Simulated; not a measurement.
# HoP, a composed functional: a self-consistent calculation at fixed positions

Program: an electronic-structure code (development build), plane waves with its own PAW datasets. The cell matches entry 1537718 of the Crystallography Open Database, at 1.024 times its volume per atom.

## Input

Lengths are in Å, energies in eV and positions fractional. Keys for the starting density, mixing and convergence are left out.

```yaml
crystal:
  lattice:
    - [0.0, 2.832574, 2.832574]
    - [2.832574, 0.0, 2.832574]
    - [2.832574, 2.832574, 0.0]
  atoms:
    - { symbol: Ho, position: [0.0, 0.0, 0.0] }
    - { symbol: P, position: [0.5, 0.5, 0.5] }
kpoints:
  mp_grid: { grid: [6, 6, 6], shift: [0.0, 0.0, 0.0] }
magnetization:
  spin_polarized: false
scf:
  occupations: { method: fermi_dirac }
  lower_state_search: standard
hamiltonian:
  pseudopotentials: { kind: paw }
  xc: { exchange: r2scan, correlation: pbe }
basis:
  ecutwfc: 500
```

## Result

- Free energy: -12088.7255 eV per cell, -6044.3627 eV per atom (its zero depends on the PAW datasets)
- Energy extrapolated to zero smearing: -12088.5500 eV per cell
- Valence electrons: 26
- k-points at the start of the run: 112 (the crystal's symmetry wasn't imposed)
- Spin: not polarised

Electrons near each atom are the smooth valence density's integral over a sphere (radii in Å: Ho 1.40, P 1.39). The spheres may overlap, only waves up to 11 Å⁻¹ are summed, and the values aren't ionic charges.

| Atom | Electrons |
|---|---|
| Ho 1 | 18.81 |
| P 2 | 4.66 |

Long-wave Fourier components of the smooth valence density, as its integral over the cell times exp(-iG·r), in electrons:

| h k l | d, Å | Re | Im |
|---|---|---|---|
| 0 0 1 | 3.271 | 12.0 | 0.00 |
| 0 1 0 | 3.271 | 12.0 | 0.00 |
| 1 0 0 | 3.271 | 12.0 | 0.00 |
| 1 1 1 | 3.271 | 12.0 | 0.00 |
| 0 1 1 | 2.833 | 14.5 | 0.00 |
| 1 0 1 | 2.833 | 14.5 | 0.00 |
| 1 1 0 | 2.833 | 14.5 | 0.00 |
| 0 1 -1 | 2.003 | 9.61 | 0.00 |
| 1 0 -1 | 2.003 | 9.61 | 0.00 |
| 1 1 2 | 2.003 | 9.61 | 0.00 |
| 1 2 1 | 2.003 | 9.61 | 0.00 |
| 1 -1 0 | 2.003 | 9.61 | 0.00 |
| 2 1 1 | 2.003 | 9.61 | 0.00 |
| 1 1 -1 | 1.708 | 7.65 | 0.00 |

This state isn't known to be the ground state.
